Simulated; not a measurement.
# TiNi4O8, r2SCAN: a self-consistent calculation at fixed positions

Program: an electronic-structure code (development build), plane waves with its own PAW datasets. The cell is a known structure type with other elements put in, at an estimated volume. It was generated, and needn't be a real material.

## Input

Lengths are in Å, energies in eV and positions fractional. Keys for the starting density, mixing and convergence are left out.

```yaml
crystal:
  lattice:
    - [0.0, 0.0, 2.8518046]
    - [4.49311711, -4.49311711, 1.4259023]
    - [4.49311711, 4.49311711, -1.4259023]
  atoms:
    - { symbol: Ti, position: [0.5, 0.0, 0.0] }
    - { symbol: Ni, position: [0.16757, 0.18266, 0.5178] }
    - { symbol: Ni, position: [0.35023, 0.4822, 0.18266] }
    - { symbol: Ni, position: [0.83243, 0.81734, 0.4822] }
    - { symbol: Ni, position: [0.64977, 0.5178, 0.81734] }
    - { symbol: O, position: [0.19834, 0.95073, 0.34741] }
    - { symbol: O, position: [0.14907, 0.65259, 0.95073] }
    - { symbol: O, position: [0.80166, 0.04927, 0.65259] }
    - { symbol: O, position: [0.85093, 0.34741, 0.04927] }
    - { symbol: O, position: [0.15802, 0.38716, 0.7032] }
    - { symbol: O, position: [0.54518, 0.2968, 0.38716] }
    - { symbol: O, position: [0.84198, 0.61284, 0.2968] }
    - { symbol: O, position: [0.45482, 0.7032, 0.61284] }
kpoints:
  mp_grid: { grid: [7, 3, 3], shift: [0.0, 0.0, 0.0] }
magnetization:
  spin_polarized: false
scf:
  occupations: { method: fermi_dirac, width: 0.0307 }
  lower_state_search: "off"
hamiltonian:
  pseudopotentials: { kind: paw }
  xc: r2scan
basis:
  ecutwfc: 500
```

## Result

- Free energy: -30425.2857 eV per cell, -2340.4066 eV per atom (its zero depends on the PAW datasets)
- Energy extrapolated to zero smearing: -30425.2693 eV per cell
- Valence electrons: 132
- k-points at the start of the run: 32
- Spin: not polarised

Electrons near each atom are the smooth valence density's integral over a sphere (radii in Å: Ti 1.40, Ni 1.38, O 0.95). The spheres may overlap, only waves up to 11 Å⁻¹ are summed, and the values aren't ionic charges.

| Atom | Electrons |
|---|---|
| Ti 1 | 10.31 |
| Ni 2 | 19.79 |
| Ni 3 | 19.80 |
| Ni 4 | 19.79 |
| Ni 5 | 19.80 |
| O 6 | 5.76 |
| O 7 | 5.76 |
| O 8 | 5.76 |
| O 9 | 5.76 |
| O 10 | 5.83 |
| O 11 | 5.83 |
| O 12 | 5.83 |
| O 13 | 5.83 |

Long-wave Fourier components of the smooth valence density, as its integral over the cell times exp(-iG·r), in electrons:

| h k l | d, Å | Re | Im |
|---|---|---|---|
| 0 0 1 | 6.354 | -16.7 | 0.00 |
| 0 1 0 | 6.354 | -16.7 | 0.00 |
| 0 1 1 | 4.493 | -23.0 | 0.00 |
| 0 1 -1 | 4.493 | -23.0 | 0.00 |
| 0 0 2 | 3.177 | 14.2 | 0.00 |
| 0 2 0 | 3.177 | 14.2 | 0.00 |
| 0 1 2 | 2.842 | 23.9 | 0.00 |
| 0 1 -2 | 2.842 | 41.6 | 0.00 |
| 0 2 1 | 2.842 | 41.6 | 0.00 |
| 0 2 -1 | 2.842 | 23.9 | 0.00 |
| 1 0 0 | 2.718 | -4.73 | 0.00 |
| 1 0 -1 | 2.718 | -4.73 | 0.00 |
| 1 1 0 | 2.718 | -4.73 | 0.00 |
| 1 1 -1 | 2.718 | -4.73 | 0.00 |

This state isn't known to be the ground state.
